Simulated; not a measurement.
# Ca2MgC2O6, r2SCAN: a self-consistent calculation at fixed positions

Program: an electronic-structure code (development build), plane waves with its own PAW datasets. The cell is a known structure type with other elements put in, then strained and with its atoms displaced. It was generated, and needn't be a real material.

## Input

Lengths are in Å, energies in eV and positions fractional. Keys for the starting density, mixing and convergence are left out.

```yaml
crystal:
  lattice:
    - [5.105408, 0.083555, -0.087692]
    - [-2.480343, 4.308399, 0.008074]
    - [-2.625621, 1.36257, 5.671684]
  atoms:
    - { symbol: Ca, position: [0.191123, 0.804573, 0.588803] }
    - { symbol: Ca, position: [0.810203, 0.19589, 0.412687] }
    - { symbol: Mg, position: [0.000398, 0.00286, 0.001747] }
    - { symbol: C, position: [0.41815, 0.581197, 0.235364] }
    - { symbol: C, position: [0.591191, 0.414124, 0.767662] }
    - { symbol: O, position: [0.69549, 0.668661, 0.241011] }
    - { symbol: O, position: [0.32035, 0.788101, 0.232461] }
    - { symbol: O, position: [0.217261, 0.302707, 0.223906] }
    - { symbol: O, position: [0.301223, 0.313788, 0.772393] }
    - { symbol: O, position: [0.681096, 0.208266, 0.773378] }
    - { symbol: O, position: [0.795346, 0.703392, 0.768734] }
kpoints:
  mp_grid: { grid: [4, 4, 3], shift: [0.5, 0.5, 0.5] }
magnetization:
  spin_polarized: false
scf:
  occupations: { method: fermi_dirac }
  lower_state_search: "off"
hamiltonian:
  pseudopotentials: { kind: paw }
  xc: r2scan
basis:
  ecutwfc: 500
```

## Result

- Free energy: -9488.3025 eV per cell, -862.5730 eV per atom (its zero depends on the PAW datasets)
- Energy extrapolated to zero smearing: -9488.1985 eV per cell
- Valence electrons: 74
- k-points at the start of the run: 24
- Spin: not polarised

Electrons near each atom are the smooth valence density's integral over a sphere (radii in Å: Ca 1.40, Mg 1.40, C 1.06, O 0.95). The spheres may overlap, only waves up to 11 Å⁻¹ are summed, and the values aren't ionic charges.

| Atom | Electrons |
|---|---|
| Ca 1 | 8.54 |
| Ca 2 | 8.55 |
| Mg 3 | 9.40 |
| C 4 | 6.05 |
| C 5 | 5.81 |
| O 6 | 6.06 |
| O 7 | 5.96 |
| O 8 | 6.05 |
| O 9 | 5.96 |
| O 10 | 6.02 |
| O 11 | 5.99 |

Long-wave Fourier components of the smooth valence density, as its integral over the cell times exp(-iG·r), in electrons:

| h k l | d, Å | Re | Im |
|---|---|---|---|
| 0 0 1 | 5.637 | -0.29 | -0.04 |
| 1 0 0 | 4.277 | 3.21 | -0.03 |
| 0 1 0 | 4.227 | 2.82 | -0.40 |
| 1 -1 -1 | 4.224 | 2.55 | 0.50 |
| 1 0 -1 | 4.010 | 8.11 | -1.05 |
| 0 1 1 | 3.843 | 8.15 | -0.17 |
| 1 -1 0 | 3.827 | 8.80 | -0.44 |
| 1 -1 -2 | 3.060 | -1.82 | 0.77 |
| 0 1 -1 | 3.055 | -1.61 | -1.54 |
| 1 0 1 | 3.013 | -2.11 | 0.04 |
| 0 0 2 | 2.818 | -17.0 | 0.50 |
| 1 0 -2 | 2.746 | 27.5 | 0.40 |
| 0 1 2 | 2.650 | 25.3 | -0.51 |
| 1 -1 1 | 2.640 | 25.3 | -0.22 |

This state isn't known to be the ground state.
